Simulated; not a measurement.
# Cu2La2As4, PBE: a self-consistent calculation at fixed positions

Program: an electronic-structure code (development build), plane waves with its own PAW datasets. The cell is a known structure type with other elements put in, then strained and with its atoms displaced. It was generated, and needn't be a real material.

## Input

Lengths are in Å, energies in eV and positions fractional. Keys for the starting density, mixing and convergence are left out.

```yaml
crystal:
  lattice:
    - [3.989257, 0.003292, 0.001098]
    - [0.003292, 3.99663, 0.001322]
    - [0.002716, 0.003271, 9.911601]
  atoms:
    - { symbol: Cu, position: [0.839838, 0.252814, 0.994519] }
    - { symbol: Cu, position: [0.249287, 0.732168, 0.991811] }
    - { symbol: La, position: [0.223181, 0.242654, 0.781613] }
    - { symbol: La, position: [0.730704, 0.73884, 0.24089] }
    - { symbol: As, position: [0.24993, 0.219658, 0.32139] }
    - { symbol: As, position: [0.688767, 0.733769, 0.683497] }
    - { symbol: As, position: [0.785722, 0.234665, 0.488493] }
    - { symbol: As, position: [0.215492, 0.765036, 0.511255] }
kpoints:
  mp_grid: { grid: [5, 5, 2], shift: [0.0, 0.5, 0.5] }
magnetization:
  spin_polarized: false
scf:
  occupations: { method: fermi_dirac, width: 0.014 }
  lower_state_search: "off"
hamiltonian:
  pseudopotentials: { kind: paw }
  xc: pbe
basis:
  ecutwfc: 420
```

## Result

- Free energy: -45174.6609 eV per cell, -5646.8326 eV per atom (its zero depends on the PAW datasets)
- Energy extrapolated to zero smearing: -45174.6590 eV per cell
- Valence electrons: 120
- k-points at the start of the run: 25
- Spin: not polarised

Electrons near each atom are the smooth valence density's integral over a sphere (radii in Å: Cu 1.40, La 1.40, As 1.40). The spheres may overlap, only waves up to 11 Å⁻¹ are summed, and the values aren't ionic charges.

| Atom | Electrons |
|---|---|
| Cu 1 | 18.42 |
| Cu 2 | 18.37 |
| La 3 | 8.40 |
| La 4 | 8.38 |
| As 5 | 14.35 |
| As 6 | 14.25 |
| As 7 | 14.17 |
| As 8 | 14.18 |

Long-wave Fourier components of the smooth valence density, as the integral over the cell of the density times exp(-iG·r), in electrons:

| h k l | d, Å | Re | Im |
|---|---|---|---|
| 0 0 1 | 9.912 | -1.20 | 1.58 |
| 0 0 2 | 4.956 | 28.5 | 5.51 |
| 0 1 0 | 3.997 | 1.03 | 0.05 |
| 1 0 0 | 3.989 | 9.72 | -3.36 |
| 0 1 1 | 3.708 | -16.1 | -3.12 |
| 0 1 -1 | 3.706 | 6.83 | 1.85 |
| 1 0 1 | 3.701 | -1.83 | -4.64 |
| 1 0 -1 | 3.700 | 12.8 | -0.47 |
| 0 0 3 | 3.304 | 26.6 | 3.65 |
| 0 1 2 | 3.112 | 19.5 | 1.23 |
| 0 1 -2 | 3.110 | -20.3 | -3.19 |
| 1 0 2 | 3.108 | 29.9 | 1.22 |
| 1 0 -2 | 3.107 | 0.01 | -6.27 |
| 1 1 0 | 2.826 | 19.9 | -14.0 |

This state isn't known to be the ground state.
